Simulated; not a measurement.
# Mn4K4Cs8F24, r2SCAN: a self-consistent calculation at fixed positions

Program: an electronic-structure code (development build), plane waves with its own PAW datasets. The cell is a slab in vacuum. It was generated, and needn't be a real material.

## Input

Lengths are in Å, energies in eV and positions fractional. Keys for the starting density, mixing and convergence are left out.

```yaml
crystal:
  lattice:
    - [6.059117, 0.0, 0.0]
    - [0.33815, -6.135687, 0.0]
    - [0.0, 0.0, 33.85903549]
  atoms:
    - { symbol: Mn, position: [0.127431, 0.892204, 0.25682075] }
    - { symbol: Mn, position: [0.576903, 0.360674, 0.3981002] }
    - { symbol: Mn, position: [0.066666, 0.818867, 0.53246709] }
    - { symbol: Mn, position: [0.513134, 0.290037, 0.66600932] }
    - { symbol: K, position: [0.600375, 0.394488, 0.25400837] }
    - { symbol: K, position: [0.08118, 0.848256, 0.39953838] }
    - { symbol: K, position: [0.546522, 0.325803, 0.53068416] }
    - { symbol: K, position: [0.995882, 0.822742, 0.67144369] }
    - { symbol: Cs, position: [0.593595, 0.85564, 0.32631824] }
    - { symbol: Cs, position: [0.075243, 0.34345, 0.46862794] }
    - { symbol: Cs, position: [0.546993, 0.809507, 0.59605109] }
    - { symbol: Cs, position: [0.999995, 0.267682, 0.73740013] }
    - { symbol: Cs, position: [0.084628, 0.365718, 0.32373224] }
    - { symbol: Cs, position: [0.585471, 0.809788, 0.4623089] }
    - { symbol: Cs, position: [0.049646, 0.308032, 0.60345477] }
    - { symbol: Cs, position: [0.519613, 0.791516, 0.7382832] }
    - { symbol: F, position: [0.317898, 0.091204, 0.25402117] }
    - { symbol: F, position: [0.78701, 0.575779, 0.39571576] }
    - { symbol: F, position: [0.251879, 0.020882, 0.53338776] }
    - { symbol: F, position: [0.734017, 0.502716, 0.67162207] }
    - { symbol: F, position: [0.86421, 0.666042, 0.25104082] }
    - { symbol: F, position: [0.360411, 0.13799, 0.39394323] }
    - { symbol: F, position: [0.845573, 0.593643, 0.53407805] }
    - { symbol: F, position: [0.312367, 0.075082, 0.66562937] }
    - { symbol: F, position: [0.318329, 0.675158, 0.25541136] }
    - { symbol: F, position: [0.785257, 0.133607, 0.39563897] }
    - { symbol: F, position: [0.25751, 0.592003, 0.5324463] }
    - { symbol: F, position: [0.723708, 0.086859, 0.66663562] }
    - { symbol: F, position: [0.898737, 0.101914, 0.25539216] }
    - { symbol: F, position: [0.350578, 0.560029, 0.39230267] }
    - { symbol: F, position: [0.852117, 0.031133, 0.53433641] }
    - { symbol: F, position: [0.307342, 0.516076, 0.67049024] }
    - { symbol: F, position: [0.092493, 0.896068, 0.31766275] }
    - { symbol: F, position: [0.58611, 0.322066, 0.45136495] }
    - { symbol: F, position: [0.049757, 0.798544, 0.59052152] }
    - { symbol: F, position: [0.4905, 0.276955, 0.72917737] }
    - { symbol: F, position: [0.577708, 0.393406, 0.33315881] }
    - { symbol: F, position: [0.049823, 0.828481, 0.46961899] }
    - { symbol: F, position: [0.564722, 0.302992, 0.61089924] }
    - { symbol: F, position: [0.027345, 0.788564, 0.74895918] }
kpoints:
  mp_grid: { grid: [3, 3, 1], shift: [0.0, 0.5, 0.0] }
magnetization:
  spin_polarized: false
scf:
  occupations: { method: fermi_dirac }
  lower_state_search: "off"
hamiltonian:
  pseudopotentials: { kind: paw }
  xc: r2scan
efield:
  axis: 3
  dipole_correction: true
basis:
  ecutwfc: 500
```

## Result

- Free energy: -86743.7765 eV per cell, -2168.5944 eV per atom (its zero depends on the PAW datasets)
- Energy extrapolated to zero smearing: -86743.1211 eV per cell
- Valence electrons: 336
- k-points at the start of the run: 5
- Spin: not polarised

Electrons near each atom are the smooth valence density's integral over a sphere (radii in Å: Mn 1.40, K 1.40, Cs 1.40, F 0.96). The spheres may overlap, only waves up to 11 Å⁻¹ are summed, and the values aren't ionic charges.

| Atom | Electrons |
|---|---|
| Mn 1 | 15.74 |
| Mn 2 | 15.74 |
| Mn 3 | 16.19 |
| Mn 4 | 15.98 |
| K 5 | 7.91 |
| K 6 | 7.95 |
| K 7 | 7.91 |
| K 8 | 7.93 |
| Cs 9 | 6.70 |
| Cs 10 | 6.71 |
| Cs 11 | 6.70 |
| Cs 12 | 6.69 |
| Cs 13 | 6.70 |
| Cs 14 | 6.70 |
| Cs 15 | 6.70 |
| Cs 16 | 6.69 |
| F 17 | 6.78 |
| F 18 | 6.75 |
| F 19 | 6.82 |
| F 20 | 6.74 |
| F 21 | 6.69 |
| F 22 | 6.73 |
| F 23 | 6.74 |
| F 24 | 6.76 |
| F 25 | 6.80 |
| F 26 | 6.76 |
| F 27 | 6.81 |
| F 28 | 6.82 |
| F 29 | 6.74 |
| F 30 | 6.78 |
| F 31 | 6.78 |
| F 32 | 6.76 |
| F 33 | 6.69 |
| F 34 | 6.77 |
| F 35 | 6.73 |
| F 36 | 6.70 |
| F 37 | 6.70 |
| F 38 | 6.72 |
| F 39 | 6.75 |
| F 40 | 6.69 |

Long-wave Fourier components of the smooth valence density, as its integral over the cell times exp(-iG·r), in electrons:

| h k l | d, Å | Re | Im |
|---|---|---|---|
| 0 0 1 | 33.859 | -192 | -12.7 |
| 0 0 2 | 16.930 | -29.0 | -6.90 |
| 0 0 3 | 11.286 | 55.6 | 15.7 |
| 0 0 4 | 8.465 | 29.8 | 13.9 |
| 0 0 5 | 6.772 | -23.1 | -21.2 |
| 0 1 0 | 6.136 | 3.99 | -1.39 |
| 1 0 0 | 6.050 | -1.90 | -5.43 |
| 0 1 1 | 6.037 | 14.7 | -1.31 |
| 0 1 -1 | 6.037 | -8.03 | 5.61 |
| 1 0 1 | 5.956 | -2.98 | -9.69 |
| 1 0 -1 | 5.956 | 7.18 | 7.61 |
| 0 1 2 | 5.769 | -7.44 | -0.52 |
| 0 1 -2 | 5.769 | -7.71 | 15.3 |
| 1 0 2 | 5.697 | 3.12 | 1.38 |

This state isn't known to be the ground state.
